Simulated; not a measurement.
# Al2HgSe4, a composed functional: a self-consistent calculation at fixed positions

Program: an electronic-structure code (development build), plane waves with its own PAW datasets. The cell is strained, with displaced atoms. It was generated, and needn't be a real material.

## Input

Lengths are in Å, energies in eV and positions fractional. Keys for the starting density, mixing and convergence are left out.

```yaml
crystal:
  lattice:
    - [0.05368, 5.612649, 0.116316]
    - [5.62421, 0.05368, -0.009636]
    - [2.84801, 2.723736, -5.276567]
  atoms:
    - { symbol: Al, position: [0.754347, 0.253798, 0.493099] }
    - { symbol: Hg, position: [0.002067, 0.000103, 0.004646] }
    - { symbol: Se, position: [0.40335, 0.413529, 0.72367] }
    - { symbol: Se, position: [0.582326, 0.124274, 0.277957] }
    - { symbol: Se, position: [0.86762, 0.866856, 0.721551] }
    - { symbol: Se, position: [0.133703, 0.605061, 0.276205] }
    - { symbol: Al, position: [0.506431, 0.494357, 0.990021] }
kpoints:
  mp_grid: { grid: [4, 4, 4], shift: [0.0, 0.5, 0.5] }
magnetization:
  spin_polarized: false
scf:
  occupations: { method: fermi_dirac, width: 0.0509 }
  lower_state_search: "off"
hamiltonian:
  pseudopotentials: { kind: paw }
  xc: { exchange: { slater: 0.37, rpw86: 0.63 }, correlation: pbe }
basis:
  ecutwfc: 420
```

## Result

- Free energy: -36563.9511 eV per cell, -5223.4216 eV per atom (its zero depends on the PAW datasets)
- Energy extrapolated to zero smearing: -36563.9511 eV per cell
- Valence electrons: 90
- k-points at the start of the run: 32
- Spin: not polarised

Electrons near each atom are the smooth valence density's integral over a sphere (radii in Å: Al 1.40, Hg 1.40, Se 1.40). The spheres may overlap, only waves up to 11 Å⁻¹ are summed, and the values aren't ionic charges.

| Atom | Electrons |
|---|---|
| Al 1 | 2.42 |
| Hg 2 | 18.68 |
| Se 3 | 15.20 |
| Se 4 | 15.21 |
| Se 5 | 15.19 |
| Se 6 | 15.16 |
| Al 7 | 2.46 |

Long-wave Fourier components of the smooth valence density, as its integral over the cell times exp(-iG·r), in electrons:

| h k l | d, Å | Re | Im |
|---|---|---|---|
| 0 0 1 | 5.327 | 7.38 | -0.45 |
| 1 0 0 | 5.049 | 10.3 | 0.28 |
| 0 1 1 | 4.981 | 11.1 | -0.90 |
| 0 1 0 | 4.965 | 11.3 | 0.26 |
| 1 0 1 | 4.880 | 10.1 | -1.56 |
| 1 1 1 | 4.010 | 15.7 | -0.79 |
| 1 -1 0 | 3.933 | 15.4 | -0.55 |
| 1 1 0 | 3.245 | 14.2 | 44.1 |
| 1 -1 -1 | 3.213 | 15.8 | -44.1 |
| 1 1 2 | 3.163 | 14.3 | -44.4 |
| 1 -1 1 | 3.117 | 12.3 | 43.0 |
| 1 0 -1 | 3.058 | 17.3 | -0.71 |
| 0 1 2 | 3.008 | 16.4 | -2.20 |
| 0 1 -1 | 2.997 | 15.7 | 1.58 |

This state isn't known to be the ground state.
